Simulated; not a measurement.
# Zn3Tm, r2SCAN: a self-consistent calculation at fixed positions

Program: an electronic-structure code (development build), plane waves with its own PAW datasets. The cell is a known structure type with other elements put in, then strained and with its atoms displaced. It was generated, and needn't be a real material.

## Input

Lengths are in Å, energies in eV and positions fractional. Keys for the starting density, mixing and convergence are left out.

```yaml
crystal:
  lattice:
    - [3.786678, 0.003202, 0.000584]
    - [0.003202, 3.779137, -0.008146]
    - [0.000584, -0.008146, 3.767771]
  atoms:
    - { symbol: Zn, position: [0.025116, 0.502428, 0.516425] }
    - { symbol: Zn, position: [0.49621, 0.976447, 0.485407] }
    - { symbol: Zn, position: [0.481973, 0.502979, 0.007436] }
    - { symbol: Tm, position: [0.031328, 0.99951, 0.012936] }
kpoints:
  mp_grid: { grid: [5, 5, 5], shift: [0.5, 0.0, 0.5] }
magnetization:
  spin_polarized: false
scf:
  occupations: { method: gaussian, width: 0.0788 }
  lower_state_search: standard
hamiltonian:
  pseudopotentials: { kind: paw }
  xc: r2scan
basis:
  ecutwfc: 500
```

## Result

- Free energy: -22897.0808 eV per cell, -5724.2702 eV per atom (its zero depends on the PAW datasets)
- Energy extrapolated to zero smearing: -22897.0699 eV per cell
- Valence electrons: 59
- k-points at the start of the run: 63
- Spin: not polarised

Electrons near each atom are the smooth valence density's integral over a sphere (radii in Å: Zn 1.40, Tm 1.40). The spheres may overlap, only waves up to 11 Å⁻¹ are summed, and the values aren't ionic charges.

| Atom | Electrons |
|---|---|
| Zn 1 | 11.81 |
| Zn 2 | 11.81 |
| Zn 3 | 11.81 |
| Tm 4 | 21.50 |

Long-wave Fourier components of the smooth valence density, as its integral over the cell times exp(-iG·r), in electrons:

| h k l | d, Å | Re | Im |
|---|---|---|---|
| 1 0 0 | 3.787 | 7.96 | -6.31 |
| 0 1 0 | 3.779 | 8.25 | 1.78 |
| 0 0 1 | 3.768 | 8.36 | -1.79 |
| 1 1 0 | 2.677 | 6.68 | -2.06 |
| 0 1 -1 | 2.674 | 6.68 | 1.28 |
| 1 -1 0 | 2.673 | 6.52 | 0.22 |
| 1 0 1 | 2.671 | 6.42 | -1.60 |
| 1 0 -1 | 2.670 | 6.74 | -3.07 |
| 0 1 1 | 2.663 | 6.88 | -3.43 |
| 1 1 -1 | 2.185 | 32.8 | -0.37 |
| 1 -1 1 | 2.183 | 32.2 | -4.74 |
| 1 1 1 | 2.179 | 31.9 | -3.14 |
| 1 -1 -1 | 2.176 | 32.5 | -1.97 |
| 2 0 0 | 1.893 | 27.8 | -4.47 |

This state isn't known to be the ground state.
